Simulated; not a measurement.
# Sr4Cr4O8, PBE +U: a self-consistent calculation at fixed positions

Program: an electronic-structure code (development build), plane waves with its own PAW datasets. The cell is a known structure type with other elements put in, at an estimated volume. It was generated, and needn't be a real material.

## Input

Lengths are in Å, energies in eV and positions fractional. Keys for the starting density, mixing and convergence are left out.

```yaml
crystal:
  lattice:
    - [5.26367209, -8.03503672, 0.0]
    - [1.75455736, 8.03503672, 0.0]
    - [0.0, 0.0, -3.85953486]
  atoms:
    - { symbol: Sr, position: [0.3343, 0.9971, 0.75] }
    - { symbol: Sr, position: [0.8343, 0.4971, 0.75] }
    - { symbol: Sr, position: [0.1657, 0.5029, 0.25] }
    - { symbol: Sr, position: [0.6657, 0.0029, 0.25] }
    - { symbol: Cr, position: [0.4695, 0.5915, 0.75] }
    - { symbol: Cr, position: [0.9695, 0.0915, 0.75] }
    - { symbol: Cr, position: [0.0305, 0.9085, 0.25] }
    - { symbol: Cr, position: [0.5305, 0.4085, 0.25] }
    - { symbol: O, position: [0.0275, 0.9175, 0.75] }
    - { symbol: O, position: [0.5275, 0.4175, 0.75] }
    - { symbol: O, position: [0.4725, 0.5825, 0.25] }
    - { symbol: O, position: [0.9725, 0.0825, 0.25] }
    - { symbol: O, position: [0.411, 0.767, 0.75] }
    - { symbol: O, position: [0.911, 0.267, 0.75] }
    - { symbol: O, position: [0.089, 0.733, 0.25] }
    - { symbol: O, position: [0.589, 0.233, 0.25] }
kpoints:
  mp_grid: { grid: [3, 3, 5], shift: [0.0, 0.0, 0.0] }
magnetization:
  spin_polarized: true
scf:
  occupations: { method: gaussian, width: 0.2054 }
hamiltonian:
  pseudopotentials: { kind: paw }
  xc: pbe
  hubbard:
    projectors: all-electron-ortho-atomic
    sites:
      - { species: Cr, l: d, u_eff: 3.75 }
      - { species: O, l: p, u_eff: 6.05 }
basis:
  ecutwfc: 420
```

## Result

- Free energy: -32218.9769 eV per cell, -2013.6861 eV per atom (its zero depends on the PAW datasets)
- Energy extrapolated to zero smearing: -32218.9769 eV per cell
- Valence electrons: 144
- k-points at the start of the run: 23 (the crystal's symmetry wasn't imposed)
- Spin: collinear
- Total spin moment of the cell: about 0.0 μB

Electrons near each atom are the smooth valence density's integral over a sphere (radii in Å: Sr 1.40, Cr 1.40, O 0.95). The spheres may overlap, only waves up to 11 Å⁻¹ are summed, and the values aren't ionic charges. The spin moments are the program's own, from other spheres that don't overlap.

| Atom | Electrons | Spin moment, μB |
|---|---|---|
| Sr 1 | 8.16 | 0.00 |
| Sr 2 | 8.16 | 0.00 |
| Sr 3 | 8.16 | 0.00 |
| Sr 4 | 8.16 | 0.00 |
| Cr 5 | 14.28 | -2.75 |
| Cr 6 | 14.28 | 2.75 |
| Cr 7 | 14.28 | -2.75 |
| Cr 8 | 14.28 | 2.75 |
| O 9 | 5.95 | 0.01 |
| O 10 | 5.95 | -0.01 |
| O 11 | 5.95 | 0.01 |
| O 12 | 5.95 | -0.01 |
| O 13 | 5.81 | 0.00 |
| O 14 | 5.81 | 0.00 |
| O 15 | 5.81 | 0.00 |
| O 16 | 5.81 | 0.00 |

Long-wave Fourier components of the smooth valence density, as its integral over the cell times exp(-iG·r), in electrons:

| h k l | d, Å | Re | Im |
|---|---|---|---|
| 1 -1 0 | 8.035 | 22.8 | 0.00 |
| 2 -2 0 | 4.018 | -10.9 | 0.00 |
| 1 -1 1 | 3.479 | -12.5 | 0.00 |
| 1 -1 -1 | 3.479 | 12.5 | 0.00 |
| 2 0 0 | 3.428 | 54.3 | 0.00 |
| 1 1 0 | 3.428 | 54.3 | 0.00 |
| 3 -1 0 | 2.935 | 24.6 | 0.00 |
| 0 2 0 | 2.935 | 24.6 | 0.00 |
| 2 -2 1 | 2.783 | -16.1 | 0.00 |
| 2 -2 -1 | 2.783 | 16.1 | 0.00 |
| 3 -3 0 | 2.678 | 0.52 | 0.00 |
| 2 0 1 | 2.563 | -35.1 | 0.00 |
| 2 0 -1 | 2.563 | 35.1 | 0.00 |
| 1 1 1 | 2.563 | 35.1 | 0.00 |

This state isn't known to be the ground state.
